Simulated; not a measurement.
# Pb2Ti2O6, r2SCAN +U: a self-consistent calculation at fixed positions

Program: an electronic-structure code (development build), plane waves with its own PAW datasets. The cell matches entry 2107531 of the Crystallography Open Database, at 1.023 times its volume per atom.

## Input

Lengths are in Å, energies in eV and positions fractional. Keys for the starting density, mixing and convergence are left out.

```yaml
crystal:
  lattice:
    - [7.98864397, 0.0, 0.0]
    - [0.0, 3.99432199, 0.0]
    - [0.0, 0.0, 3.99432199]
  atoms:
    - { symbol: Pb, position: [0.0, 0.0, 0.0] }
    - { symbol: Pb, position: [0.5, 0.0, 0.0] }
    - { symbol: Ti, position: [0.25, 0.5, 0.5] }
    - { symbol: Ti, position: [0.75, 0.5, 0.5] }
    - { symbol: O, position: [0.0, 0.5, 0.5] }
    - { symbol: O, position: [0.5, 0.5, 0.5] }
    - { symbol: O, position: [0.25, 0.0, 0.5] }
    - { symbol: O, position: [0.75, 0.0, 0.5] }
    - { symbol: O, position: [0.25, 0.5, 0.0] }
    - { symbol: O, position: [0.75, 0.5, 0.0] }
kpoints:
  mp_grid: { grid: [3, 5, 5], shift: [0.0, 0.5, 0.5] }
magnetization:
  spin_polarized: true
scf:
  occupations: { method: fermi_dirac }
hamiltonian:
  pseudopotentials: { kind: paw }
  xc: r2scan
  hubbard:
    projectors: all-electron-ortho-atomic
    sites: [{ species: Ti, l: d, u_eff: 5.64 }]
total_charge: -2
basis:
  ecutwfc: 500
```

## Result

- Free energy: -32238.2501 eV per cell, -3223.8250 eV per atom (its zero depends on the PAW datasets)
- Energy extrapolated to zero smearing: -32238.2500 eV per cell
- Valence electrons: 90
- k-points at the start of the run: 38 (the crystal's symmetry wasn't imposed)
- Spin: collinear
- Total spin moment of the cell: about 2.0 μB

Electrons near each atom are the smooth valence density's integral over a sphere (radii in Å: Pb 1.40, Ti 1.40, O 0.95). The spheres may overlap, only waves up to 11 Å⁻¹ are summed, and the values aren't ionic charges. The spin moments are the program's own, from other spheres that don't overlap.

| Atom | Electrons | Spin moment, μB |
|---|---|---|
| Pb 1 | 11.86 | 0.01 |
| Pb 2 | 11.86 | 0.01 |
| Ti 3 | 11.86 | 0.72 |
| Ti 4 | 11.86 | 0.72 |
| O 5 | 5.81 | 0.01 |
| O 6 | 5.81 | 0.01 |
| O 7 | 5.81 | -0.01 |
| O 8 | 5.81 | -0.01 |
| O 9 | 5.81 | -0.01 |
| O 10 | 5.81 | -0.01 |

Long-wave Fourier components of the smooth valence density, as its integral over the cell times exp(-iG·r), in electrons:

| h k l | d, Å | Re | Im |
|---|---|---|---|
| 0 0 1 | 3.994 | -9.07 | 0.00 |
| 0 1 0 | 3.994 | -9.07 | 0.00 |
| 2 0 0 | 3.994 | -8.92 | 0.00 |
| 0 1 1 | 2.824 | 19.0 | 0.00 |
| 0 1 -1 | 2.824 | 19.0 | 0.00 |
| 2 0 1 | 2.824 | 18.9 | 0.00 |
| 2 0 -1 | 2.824 | 18.9 | 0.00 |
| 2 1 0 | 2.824 | 18.9 | 0.00 |
| 2 -1 0 | 2.824 | 18.9 | 0.00 |
| 1 1 1 | 2.663 | 0.00 | 0.18 |
| 1 1 -1 | 2.663 | 0.00 | -0.18 |
| 1 -1 1 | 2.663 | 0.00 | -0.18 |
| 1 -1 -1 | 2.663 | 0.00 | 0.18 |
| 2 1 1 | 2.306 | 21.5 | 0.00 |

This state isn't known to be the ground state.
